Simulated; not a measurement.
# FeSnAg2S4, a composed functional +U: a self-consistent calculation at fixed positions

Program: an electronic-structure code (development build), plane waves with its own PAW datasets. The cell is strained, with displaced atoms. It was generated, and needn't be a real material.

## Input

Lengths are in Å, energies in eV and positions fractional. Keys for the starting density, mixing and convergence are left out.

```yaml
crystal:
  lattice:
    - [0.000105, 5.817444, -0.002717]
    - [5.822477, 0.000105, -0.001354]
    - [2.912584, 2.911368, -5.562065]
  atoms:
    - { symbol: Fe, position: [0.994888, 0.993498, 0.001987] }
    - { symbol: Sn, position: [0.496022, 0.489227, 0.004414] }
    - { symbol: Ag, position: [0.261424, 0.747155, 0.491132] }
    - { symbol: Ag, position: [0.734214, 0.248118, 0.499657] }
    - { symbol: S, position: [0.375279, 0.37554, 0.737383] }
    - { symbol: S, position: [0.606328, 0.103457, 0.273584] }
    - { symbol: S, position: [0.888197, 0.908529, 0.728114] }
    - { symbol: S, position: [0.126863, 0.629529, 0.261157] }
kpoints:
  mp_grid: { grid: [4, 4, 3], shift: [0.0, 0.5, 0.0] }
magnetization:
  spin_polarized: false
scf:
  occupations: { method: fermi_dirac }
  lower_state_search: "off"
hamiltonian:
  pseudopotentials: { kind: paw }
  xc: { exchange: { pbe: 0.61, rpbe: 0.39 }, correlation: pbe }
  hubbard:
    projectors: all-electron-ortho-atomic
    sites: [{ species: Fe, l: d, u_eff: 3.94 }]
basis:
  ecutwfc: 420
```

## Result

- Free energy: -29307.9760 eV per cell, -3663.4970 eV per atom (its zero depends on the PAW datasets)
- Energy extrapolated to zero smearing: -29307.9601 eV per cell
- Valence electrons: 92
- k-points at the start of the run: 24
- Spin: not polarised

Electrons near each atom are the smooth valence density's integral over a sphere (radii in Å: Fe 1.40, Sn 1.40, Ag 1.40, S 1.32). The spheres may overlap, only waves up to 11 Å⁻¹ are summed, and the values aren't ionic charges.

| Atom | Electrons |
|---|---|
| Fe 1 | 15.09 |
| Sn 2 | 12.11 |
| Ag 3 | 18.28 |
| Ag 4 | 18.22 |
| S 5 | 5.38 |
| S 6 | 5.43 |
| S 7 | 5.31 |
| S 8 | 5.38 |

Eigenvalues of the Hubbard occupation matrices (for one spin):

- Fe 1 3d: 0.16 0.18 0.98 0.98 0.99

Long-wave Fourier components of the smooth valence density, as its integral over the cell times exp(-iG·r), in electrons:

| h k l | d, Å | Re | Im |
|---|---|---|---|
| 0 0 1 | 5.560 | -9.62 | -1.40 |
| 0 1 1 | 5.159 | 4.54 | 0.24 |
| 0 1 0 | 5.157 | 3.84 | -0.40 |
| 1 0 1 | 5.157 | 4.63 | 0.68 |
| 1 0 0 | 5.153 | -0.10 | -0.61 |
| 1 1 1 | 4.115 | -7.07 | 0.00 |
| 1 -1 0 | 4.115 | -7.15 | 0.02 |
| 1 1 2 | 3.309 | 47.2 | -8.93 |
| 1 -1 1 | 3.308 | 47.1 | 12.0 |
| 1 -1 -1 | 3.307 | 47.7 | -13.1 |
| 1 1 0 | 3.306 | 47.7 | 14.4 |
| 0 1 2 | 3.127 | 1.63 | 0.18 |
| 1 0 2 | 3.127 | 2.49 | 0.27 |
| 0 1 -1 | 3.126 | 1.56 | -0.26 |

This state isn't known to be the ground state.
